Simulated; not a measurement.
# Ca2Ag2As2, a composed functional: a self-consistent calculation at fixed positions

Program: an electronic-structure code (development build), plane waves with its own PAW datasets. The cell is a known structure type with other elements put in, at an estimated volume. It was generated, and needn't be a real material.

## Input

Lengths are in Å, energies in eV and positions fractional. Keys for the starting density, mixing and convergence are left out.

```yaml
crystal:
  lattice:
    - [4.467587, 0.0, 0.0]
    - [-2.233793, 3.869045, 0.0]
    - [0.0, 0.0, 8.178574]
  atoms:
    - { symbol: Ca, position: [0.0, 0.0, 0.0] }
    - { symbol: Ca, position: [0.0, 0.0, 0.5] }
    - { symbol: Ag, position: [0.3333, 0.6667, 0.75] }
    - { symbol: Ag, position: [0.6666, 0.3333, 0.25] }
    - { symbol: As, position: [0.3333, 0.6667, 0.25] }
    - { symbol: As, position: [0.6666, 0.3333, 0.75] }
kpoints:
  mp_grid: { grid: [5, 5, 3], shift: [0.0, 0.0, 0.0] }
magnetization:
  spin_polarized: false
scf:
  occupations: { method: fermi_dirac }
  lower_state_search: "off"
hamiltonian:
  pseudopotentials: { kind: paw }
  xc: { exchange: { slater: 0.7, rpbe: 0.3 }, correlation: lyp }
basis:
  ecutwfc: 420
```

## Result

- Free energy: -28019.4624 eV per cell, -4669.9104 eV per atom (its zero depends on the PAW datasets)
- Energy extrapolated to zero smearing: -28019.4511 eV per cell
- Valence electrons: 88
- k-points at the start of the run: 18
- Spin: not polarised

Electrons near each atom are the smooth valence density's integral over a sphere (radii in Å: Ca 1.40, Ag 1.40, As 1.40). The spheres may overlap, only waves up to 11 Å⁻¹ are summed, and the values aren't ionic charges.

| Atom | Electrons |
|---|---|
| Ca 1 | 8.37 |
| Ca 2 | 8.37 |
| Ag 3 | 18.19 |
| Ag 4 | 18.19 |
| As 5 | 14.12 |
| As 6 | 14.12 |

Long-wave Fourier components of the smooth valence density, as the integral over the cell of the density times exp(-iG·r), in electrons:

| h k l | d, Å | Re | Im |
|---|---|---|---|
| 0 0 2 | 4.089 | -40.1 | 0.00 |
| 0 1 0 | 3.869 | -13.0 | 0.00 |
| 1 0 0 | 3.869 | -13.0 | -0.01 |
| 1 -1 0 | 3.869 | -13.0 | -0.01 |
| 0 1 1 | 3.497 | -4.92 | 0.00 |
| 0 1 -1 | 3.497 | 4.92 | 0.00 |
| 1 0 1 | 3.497 | 4.92 | 0.00 |
| 1 0 -1 | 3.497 | -4.92 | 0.00 |
| 1 -1 1 | 3.497 | -4.92 | 0.00 |
| 1 -1 -1 | 3.497 | 4.92 | 0.00 |
| 0 1 2 | 2.811 | 32.1 | 0.00 |
| 0 1 -2 | 2.811 | 32.1 | 0.00 |
| 1 0 2 | 2.811 | 32.1 | 0.01 |
| 1 0 -2 | 2.811 | 32.1 | 0.01 |

This state isn't known to be the ground state.
